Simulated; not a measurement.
# SnLuPt, r2SCAN: a self-consistent calculation at fixed positions

Program: an electronic-structure code (development build), plane waves with its own PAW datasets. The cell is a known structure type with other elements put in, then strained and with its atoms displaced. It was generated, and needn't be a real material.

## Input

Lengths are in Å, energies in eV and positions fractional. Keys for the starting density, mixing and convergence are left out.

```yaml
crystal:
  lattice:
    - [-0.062731, 3.264023, 3.211516]
    - [3.255311, -0.017613, 3.166399]
    - [3.278235, 3.241829, -0.040537]
  atoms:
    - { symbol: Sn, position: [0.997151, 0.986877, 0.998636] }
    - { symbol: Lu, position: [0.480131, 0.51466, 0.489001] }
    - { symbol: Pt, position: [0.253126, 0.283704, 0.232422] }
kpoints:
  mp_grid: { grid: [5, 5, 5], shift: [0.5, 0.5, 0.0] }
magnetization:
  spin_polarized: false
scf:
  occupations: { method: fermi_dirac }
  lower_state_search: "off"
hamiltonian:
  pseudopotentials: { kind: paw }
  xc: r2scan
basis:
  ecutwfc: 500
```

## Result

- Free energy: -33322.3643 eV per cell, -11107.4548 eV per atom (its zero depends on the PAW datasets)
- Energy extrapolated to zero smearing: -33322.3296 eV per cell
- Valence electrons: 57
- k-points at the start of the run: 63
- Spin: not polarised

Electrons near each atom are the smooth valence density's integral over a sphere (radii in Å: Sn 1.40, Lu 1.40, Pt 1.40). The spheres may overlap, only waves up to 11 Å⁻¹ are summed, and the values aren't ionic charges.

| Atom | Electrons |
|---|---|
| Sn 1 | 12.37 |
| Lu 2 | 22.94 |
| Pt 3 | 17.22 |

Long-wave Fourier components of the smooth valence density, as its integral over the cell times exp(-iG·r), in electrons:

| h k l | d, Å | Re | Im |
|---|---|---|---|
| 1 0 0 | 3.809 | -9.72 | -15.4 |
| 0 0 1 | 3.775 | -8.08 | -14.2 |
| 0 1 0 | 3.739 | -12.3 | -10.1 |
| 1 1 1 | 3.713 | -7.91 | 11.9 |
| 0 1 1 | 3.297 | 15.1 | 1.58 |
| 1 0 1 | 3.262 | 14.7 | 2.64 |
| 1 1 0 | 3.208 | 15.1 | 4.10 |
| 1 -1 0 | 2.333 | 28.3 | 4.26 |
| 1 0 -1 | 2.330 | 28.7 | -0.18 |
| 1 1 2 | 2.305 | 28.2 | 3.07 |
| 2 1 1 | 2.289 | 27.8 | 2.87 |
| 0 1 -1 | 2.286 | 27.6 | -4.31 |
| 1 2 1 | 2.270 | 27.4 | -1.25 |
| 1 -1 -1 | 2.003 | -7.81 | 4.01 |

This state isn't known to be the ground state.
